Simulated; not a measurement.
# S6, r2SCAN: a self-consistent calculation at fixed positions

Program: an electronic-structure code (development build), plane waves with its own PAW datasets. The cell is a known structure type with other elements put in, at an estimated volume. It was generated, and needn't be a real material.

## Input

Lengths are in Å, energies in eV and positions fractional. Keys for the starting density, mixing and convergence are left out.

```yaml
crystal:
  lattice:
    - [5.362553, 3.096075, 1.393575]
    - [-5.362553, 3.096075, 1.393575]
    - [0.0, -6.19214, 1.393575]
  atoms:
    - { symbol: S, position: [0.28066, 0.16251, 0.91818] }
    - { symbol: S, position: [0.91818, 0.28066, 0.16251] }
    - { symbol: S, position: [0.16251, 0.91818, 0.28066] }
    - { symbol: S, position: [0.71934, 0.83749, 0.08182] }
    - { symbol: S, position: [0.08182, 0.71934, 0.83749] }
    - { symbol: S, position: [0.83749, 0.08182, 0.71934] }
kpoints:
  mp_grid: { grid: [5, 5, 5], shift: [0.0, 0.0, 0.0] }
magnetization:
  spin_polarized: false
scf:
  occupations: { method: fermi_dirac }
  lower_state_search: "off"
hamiltonian:
  pseudopotentials: { kind: paw }
  xc: r2scan
basis:
  ecutwfc: 500
```

## Result

- Free energy: -5433.6396 eV per cell, -905.6066 eV per atom (its zero depends on the PAW datasets)
- Energy extrapolated to zero smearing: -5433.6395 eV per cell
- Valence electrons: 36
- k-points at the start of the run: 23
- Spin: not polarised

Electrons near each atom are the smooth valence density's integral over a sphere (radii in Å: S 1.32). The spheres may overlap, only waves up to 11 Å⁻¹ are summed, and the values aren't ionic charges.

| Atom | Electrons |
|---|---|
| S 1 | 5.19 |
| S 2 | 5.19 |
| S 3 | 5.19 |
| S 4 | 5.19 |
| S 5 | 5.19 |
| S 6 | 5.19 |

Long-wave Fourier components of the smooth valence density, as its integral over the cell times exp(-iG·r), in electrons:

| h k l | d, Å | Re | Im |
|---|---|---|---|
| 1 0 -1 | 5.363 | 1.17 | 0.00 |
| 1 -1 0 | 5.363 | 1.17 | 0.00 |
| 0 1 -1 | 5.363 | 1.17 | 0.00 |
| 0 0 1 | 3.812 | 8.18 | 0.00 |
| 1 0 0 | 3.812 | 8.18 | 0.00 |
| 0 1 0 | 3.812 | 8.18 | 0.00 |
| 1 1 -1 | 3.107 | 1.34 | 0.00 |
| 1 -1 1 | 3.107 | 1.34 | 0.00 |
| 1 -1 -1 | 3.107 | 1.34 | 0.00 |
| 1 1 -2 | 3.096 | -5.56 | 0.00 |
| 1 -2 1 | 3.096 | -5.56 | 0.00 |
| 2 -1 -1 | 3.096 | -5.56 | 0.00 |
| 0 1 -2 | 2.688 | -0.47 | 0.00 |
| 2 0 -1 | 2.688 | -0.47 | 0.00 |

This state isn't known to be the ground state.
